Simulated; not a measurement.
# Sn2SSeNi3, r2SCAN +U: a self-consistent calculation at fixed positions

Program: an electronic-structure code (development build), plane waves with its own PAW datasets. The cell is a crystal's, with a point defect. It was generated, and needn't be a real material.

## Input

Lengths are in Å, energies in eV and positions fractional. Keys for the starting density, mixing and convergence are left out.

```yaml
crystal:
  lattice:
    - [2.700089, 1.554528, 4.325293]
    - [-2.676765, 1.5468, 4.313578]
    - [0.004969, -3.121186, 4.326556]
  atoms:
    - { symbol: Sn, position: [0.47094, 0.53306, 0.487777], spin: 0.0 }
    - { symbol: S, position: [0.269214, 0.163094, 0.20745], spin: 0.0 }
    - { symbol: Se, position: [0.740633, 0.754143, 0.824716], spin: 0.0 }
    - { symbol: Ni, position: [0.559892, 0.454315, 0.978299], spin: 2.0 }
    - { symbol: Ni, position: [0.028682, 0.513765, 0.470443], spin: 2.0 }
    - { symbol: Ni, position: [0.558041, 0.982239, 0.489263], spin: 2.0 }
    - { symbol: Sn, position: [0.000287, 0.018199, 0.012222], spin: 0.0 }
kpoints:
  mp_grid: { grid: [4, 4, 4], shift: [0.0, 0.5, 0.0] }
magnetization:
  spin_polarized: true
scf:
  occupations: { method: fermi_dirac }
  lower_state_search: "off"
hamiltonian:
  pseudopotentials: { kind: paw }
  xc: r2scan
  hubbard:
    projectors: all-electron-ortho-atomic
    sites: [{ species: Ni, l: d, u: 6.78, j: 0.63 }]
basis:
  ecutwfc: 500
```

## Result

- Free energy: -35989.2099 eV per cell, -5141.3157 eV per atom (its zero depends on the PAW datasets)
- Energy extrapolated to zero smearing: -35989.1792 eV per cell
- Valence electrons: 104
- k-points at the start of the run: 32
- Spin: collinear
- Total spin moment of the cell: about 0.2 μB

Electrons near each atom are the smooth valence density's integral over a sphere (radii in Å: Sn 1.40, S 1.32, Se 1.40, Ni 1.38). The spheres may overlap, only waves up to 11 Å⁻¹ are summed, and the values aren't ionic charges. The spin moments are the program's own, from other spheres that don't overlap.

| Atom | Electrons | Spin moment, μB |
|---|---|---|
| Sn 1 | 12.26 | -0.01 |
| S 2 | 5.57 | -0.02 |
| Se 3 | 16.24 | -0.03 |
| Ni 4 | 18.86 | -0.08 |
| Ni 5 | 17.97 | 0.74 |
| Ni 6 | 18.51 | -0.24 |
| Sn 7 | 12.35 | -0.01 |

Long-wave Fourier components of the smooth valence density, as its integral over the cell times exp(-iG·r), in electrons:

| h k l | d, Å | Re | Im |
|---|---|---|---|
| 0 0 1 | 4.399 | -8.49 | 4.37 |
| 1 0 0 | 4.394 | -14.9 | 15.7 |
| 0 1 0 | 4.373 | -12.4 | 9.23 |
| 1 1 1 | 4.322 | 38.3 | -14.7 |
| 1 0 1 | 3.790 | -11.2 | 5.19 |
| 1 1 0 | 3.785 | -10.4 | 3.20 |
| 0 1 1 | 3.783 | -7.92 | -7.19 |
| 1 0 -1 | 2.698 | 13.8 | 11.3 |
| 0 1 -1 | 2.692 | 12.1 | -3.41 |
| 1 -1 0 | 2.688 | 11.6 | 2.32 |
| 1 1 2 | 2.667 | 8.68 | -4.63 |
| 2 1 1 | 2.665 | 14.4 | 5.44 |
| 1 2 1 | 2.653 | 11.6 | -8.77 |
| 1 1 -1 | 2.298 | 29.0 | -4.67 |

This state isn't known to be the ground state.
